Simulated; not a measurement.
# Gd2Pd4Al6, LDA: a self-consistent calculation at fixed positions

Program: an electronic-structure code (development build), plane waves with its own PAW datasets. The cell is disordered. It was generated, and needn't be a real material.

## Input

Lengths are in Å, energies in eV and positions fractional. Keys for the starting density, mixing and convergence are left out.

```yaml
crystal:
  lattice:
    - [6.238198, 0.026491, -0.267183]
    - [2.006859, 6.459136, -0.030919]
    - [-0.238387, -0.161452, 5.946107]
  atoms:
    - { symbol: Gd, position: [0.598232, 0.67643, 0.994669] }
    - { symbol: Gd, position: [0.412379, 0.548544, 0.473832] }
    - { symbol: Pd, position: [0.044786, 0.389167, 0.854296] }
    - { symbol: Pd, position: [0.083108, 0.732628, 0.077471] }
    - { symbol: Pd, position: [0.947353, 0.461848, 0.384251] }
    - { symbol: Pd, position: [0.766916, 0.098584, 0.003351] }
    - { symbol: Al, position: [0.809751, 0.202232, 0.598904] }
    - { symbol: Al, position: [0.373786, 0.209966, 0.162199] }
    - { symbol: Al, position: [0.09514, 0.063354, 0.308836] }
    - { symbol: Al, position: [0.423582, 0.173963, 0.714078] }
    - { symbol: Al, position: [0.962764, 0.824429, 0.548149] }
    - { symbol: Al, position: [0.560303, 0.916494, 0.416295] }
kpoints:
  mp_grid: { grid: [3, 3, 3], shift: [0.5, 0.5, 0.5] }
magnetization:
  spin_polarized: false
scf:
  occupations: { method: fermi_dirac }
  lower_state_search: "off"
hamiltonian:
  pseudopotentials: { kind: paw }
  xc: lda
basis:
  ecutwfc: 420
```

## Result

- Free energy: -48697.8812 eV per cell, -4058.1568 eV per atom (its zero depends on the PAW datasets)
- Energy extrapolated to zero smearing: -48696.9663 eV per cell
- Valence electrons: 126
- k-points at the start of the run: 14
- Spin: not polarised

Electrons near each atom are the smooth valence density's integral over a sphere (radii in Å: Gd 1.40, Pd 1.40, Al 1.40). The spheres may overlap, only waves up to 11 Å⁻¹ are summed, and the values aren't ionic charges.

| Atom | Electrons |
|---|---|
| Gd 1 | 15.83 |
| Gd 2 | 16.00 |
| Pd 3 | 17.27 |
| Pd 4 | 17.25 |
| Pd 5 | 17.27 |
| Pd 6 | 17.33 |
| Al 7 | 2.37 |
| Al 8 | 2.22 |
| Al 9 | 2.30 |
| Al 10 | 2.22 |
| Al 11 | 2.19 |
| Al 12 | 2.32 |

Long-wave Fourier components of the smooth valence density, as its integral over the cell times exp(-iG·r), in electrons:

| h k l | d, Å | Re | Im |
|---|---|---|---|
| 0 1 0 | 6.450 | -31.7 | 7.21 |
| 1 0 0 | 5.939 | 20.0 | 9.12 |
| 0 0 1 | 5.932 | 22.7 | -8.66 |
| 1 1 0 | 5.212 | -0.38 | 2.09 |
| 0 1 -1 | 4.406 | 6.13 | 6.46 |
| 1 0 -1 | 4.360 | 9.80 | 17.4 |
| 0 1 1 | 4.327 | 30.8 | 10.2 |
| 1 1 -1 | 4.079 | -5.01 | 14.4 |
| 1 0 1 | 4.050 | 10.3 | 12.1 |
| 1 -1 0 | 3.836 | -16.1 | 24.8 |
| 1 1 1 | 3.770 | 5.31 | 1.25 |
| 1 -1 -1 | 3.276 | 7.34 | 1.06 |
| 1 2 0 | 3.273 | 13.4 | 30.7 |
| 0 2 0 | 3.225 | 6.40 | -12.3 |

This state isn't known to be the ground state.
